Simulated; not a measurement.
# Y2Si2O7, r2SCAN +U: a self-consistent calculation at fixed positions

Program: an electronic-structure code (development build), plane waves with its own PAW datasets. The cell is strained, with displaced atoms. It was generated, and needn't be a real material.

## Input

Lengths are in Å, energies in eV and positions fractional. Keys for the starting density, mixing and convergence are left out.

```yaml
crystal:
  lattice:
    - [3.307705, 4.427387, 0.031267]
    - [3.270759, -4.399063, -0.093867]
    - [0.960445, -0.060544, -4.396282]
  atoms:
    - { symbol: "Y", position: [0.309312, 0.717503, 0.997176] }
    - { symbol: "Y", position: [0.676303, 0.29816, 0.986326] }
    - { symbol: Si, position: [0.21546, 0.228134, 0.582932] }
    - { symbol: Si, position: [0.783677, 0.770786, 0.419896] }
    - { symbol: O, position: [0.99804, 0.004664, 0.502056] }
    - { symbol: O, position: [0.381404, 0.381796, 0.301298] }
    - { symbol: O, position: [0.618276, 0.631229, 0.699214] }
    - { symbol: O, position: [0.381671, 0.090055, 0.772274] }
    - { symbol: O, position: [0.923448, 0.620939, 0.212602] }
    - { symbol: O, position: [0.595277, 0.895097, 0.253901] }
    - { symbol: O, position: [0.081515, 0.397371, 0.765229] }
kpoints:
  mp_grid: { grid: [4, 4, 4], shift: [0.0, 0.5, 0.5] }
magnetization:
  spin_polarized: false
scf:
  occupations: { method: fermi_dirac, width: 0.1397 }
  lower_state_search: "off"
hamiltonian:
  pseudopotentials: { kind: paw }
  xc: r2scan
  hubbard:
    projectors: all-electron-ortho-atomic
    sites:
      - { species: "Y", l: d, u_eff: 6.58 }
      - { species: O, l: p, u_eff: 3.38 }
basis:
  ecutwfc: 500
```

## Result

- Free energy: -12980.0160 eV per cell, -1180.0015 eV per atom (its zero depends on the PAW datasets)
- Energy extrapolated to zero smearing: -12980.0160 eV per cell
- Valence electrons: 72
- k-points at the start of the run: 32
- Spin: not polarised

Electrons near each atom are the smooth valence density's integral over a sphere (radii in Å: Y 1.40, Si 1.40, O 0.95). The spheres may overlap, only waves up to 11 Å⁻¹ are summed, and the values aren't ionic charges.

| Atom | Electrons |
|---|---|
| Y 1 | 9.11 |
| Y 2 | 8.97 |
| Si 3 | 8.79 |
| Si 4 | 8.78 |
| O 5 | 6.13 |
| O 6 | 6.15 |
| O 7 | 6.19 |
| O 8 | 6.12 |
| O 9 | 6.02 |
| O 10 | 6.06 |
| O 11 | 6.01 |

Eigenvalues of the Hubbard occupation matrices (for one spin):

- Y 1 4d: 0.07 0.08 0.09 0.16 0.18
- Y 2 4d: 0.06 0.07 0.08 0.16 0.17
- O 5 2p: 0.82 0.92 0.92
- O 6 2p: 0.86 0.89 0.91
- O 7 2p: 0.86 0.88 0.91
- O 8 2p: 0.84 0.89 0.90
- O 9 2p: 0.83 0.89 0.90
- O 10 2p: 0.84 0.89 0.90
- O 11 2p: 0.84 0.89 0.91

Long-wave Fourier components of the smooth valence density, as the integral over the cell of the density times exp(-iG·r), in electrons:

| h k l | d, Å | Re | Im |
|---|---|---|---|
| 1 0 0 | 5.224 | -7.14 | -1.05 |
| 0 1 0 | 5.152 | -5.20 | 1.33 |
| 1 -1 0 | 4.412 | 1.91 | -0.57 |
| 0 0 1 | 4.386 | 4.66 | 0.90 |
| 0 1 1 | 3.719 | 0.24 | 0.24 |
| 1 0 1 | 3.669 | -1.75 | -0.23 |
| 1 1 0 | 3.207 | -5.06 | -0.62 |
| 1 -1 -1 | 3.156 | -19.1 | -2.03 |
| 1 0 -1 | 3.116 | -11.1 | -0.82 |
| 1 -1 1 | 3.066 | -18.1 | -2.97 |
| 0 1 -1 | 3.057 | -12.4 | 0.34 |
| 1 1 1 | 2.917 | 16.0 | 0.25 |
| 2 -1 0 | 2.688 | 3.97 | 0.83 |
| 1 -2 0 | 2.659 | 5.65 | 0.51 |

This state isn't known to be the ground state.
